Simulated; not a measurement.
# Mg4Sn4Sr4, r2SCAN: a self-consistent calculation at fixed positions

Program: an electronic-structure code (development build), plane waves with its own PAW datasets. The cell is strained, with displaced atoms. It was generated, and needn't be a real material.

## Input

Lengths are in Å, energies in eV and positions fractional. Keys for the starting density, mixing and convergence are left out.

```yaml
crystal:
  lattice:
    - [8.198494, -0.090723, -0.158181]
    - [-0.054567, 4.89678, -0.260691]
    - [-0.169204, -0.463627, 8.578248]
  atoms:
    - { symbol: Mg, position: [0.652202, 0.249382, 0.067385] }
    - { symbol: Mg, position: [0.850343, 0.729161, 0.589037] }
    - { symbol: Mg, position: [0.139891, 0.226152, 0.437634] }
    - { symbol: Mg, position: [0.341929, 0.799392, 0.920884] }
    - { symbol: Sn, position: [0.264733, 0.197985, 0.079232] }
    - { symbol: Sn, position: [0.211901, 0.738872, 0.611663] }
    - { symbol: Sn, position: [0.7788, 0.209876, 0.362447] }
    - { symbol: Sn, position: [0.730891, 0.709489, 0.890754] }
    - { symbol: Sr, position: [0.52471, 0.272302, 0.697878] }
    - { symbol: Sr, position: [0.993845, 0.765317, 0.177973] }
    - { symbol: Sr, position: [0.990721, 0.277937, 0.806848] }
    - { symbol: Sr, position: [0.492904, 0.719278, 0.28562] }
kpoints:
  mp_grid: { grid: [3, 4, 2], shift: [0.5, 0.5, 0.0] }
magnetization:
  spin_polarized: false
scf:
  occupations: { method: gaussian, width: 0.122 }
  lower_state_search: "off"
hamiltonian:
  pseudopotentials: { kind: paw }
  xc: r2scan
basis:
  ecutwfc: 500
```

## Result

- Free energy: -46086.2255 eV per cell, -3840.5188 eV per atom (its zero depends on the PAW datasets)
- Energy extrapolated to zero smearing: -46086.2202 eV per cell
- Valence electrons: 136
- k-points at the start of the run: 12
- Spin: not polarised

Electrons near each atom are the smooth valence density's integral over a sphere (radii in Å: Mg 1.40, Sn 1.40, Sr 1.40). The spheres may overlap, only waves up to 11 Å⁻¹ are summed, and the values aren't ionic charges.

| Atom | Electrons |
|---|---|
| Mg 1 | 8.94 |
| Mg 2 | 8.88 |
| Mg 3 | 8.87 |
| Mg 4 | 9.09 |
| Sn 5 | 12.47 |
| Sn 6 | 12.38 |
| Sn 7 | 12.40 |
| Sn 8 | 12.49 |
| Sr 9 | 8.05 |
| Sr 10 | 8.07 |
| Sr 11 | 8.08 |
| Sr 12 | 8.02 |

Long-wave Fourier components of the smooth valence density, as the integral over the cell of the density times exp(-iG·r), in electrons:

| h k l | d, Å | Re | Im |
|---|---|---|---|
| 0 0 1 | 8.536 | 5.45 | 2.62 |
| 1 0 0 | 8.192 | 3.76 | 2.05 |
| 1 0 -1 | 6.035 | -15.7 | -0.57 |
| 1 0 1 | 5.793 | -12.2 | 1.03 |
| 0 1 0 | 4.874 | 2.71 | 0.18 |
| 0 1 -1 | 4.444 | 18.8 | 6.05 |
| 0 0 2 | 4.268 | 7.28 | -1.27 |
| 1 -1 0 | 4.237 | -1.24 | -7.25 |
| 1 1 0 | 4.143 | 2.62 | -6.12 |
| 2 0 0 | 4.096 | -24.4 | -2.26 |
| 0 1 1 | 4.049 | -14.1 | -7.78 |
| 1 -1 1 | 3.909 | 10.9 | -8.50 |
| 1 1 -1 | 3.903 | -9.97 | -1.36 |
| 1 0 -2 | 3.850 | 17.9 | -6.79 |

This state isn't known to be the ground state.
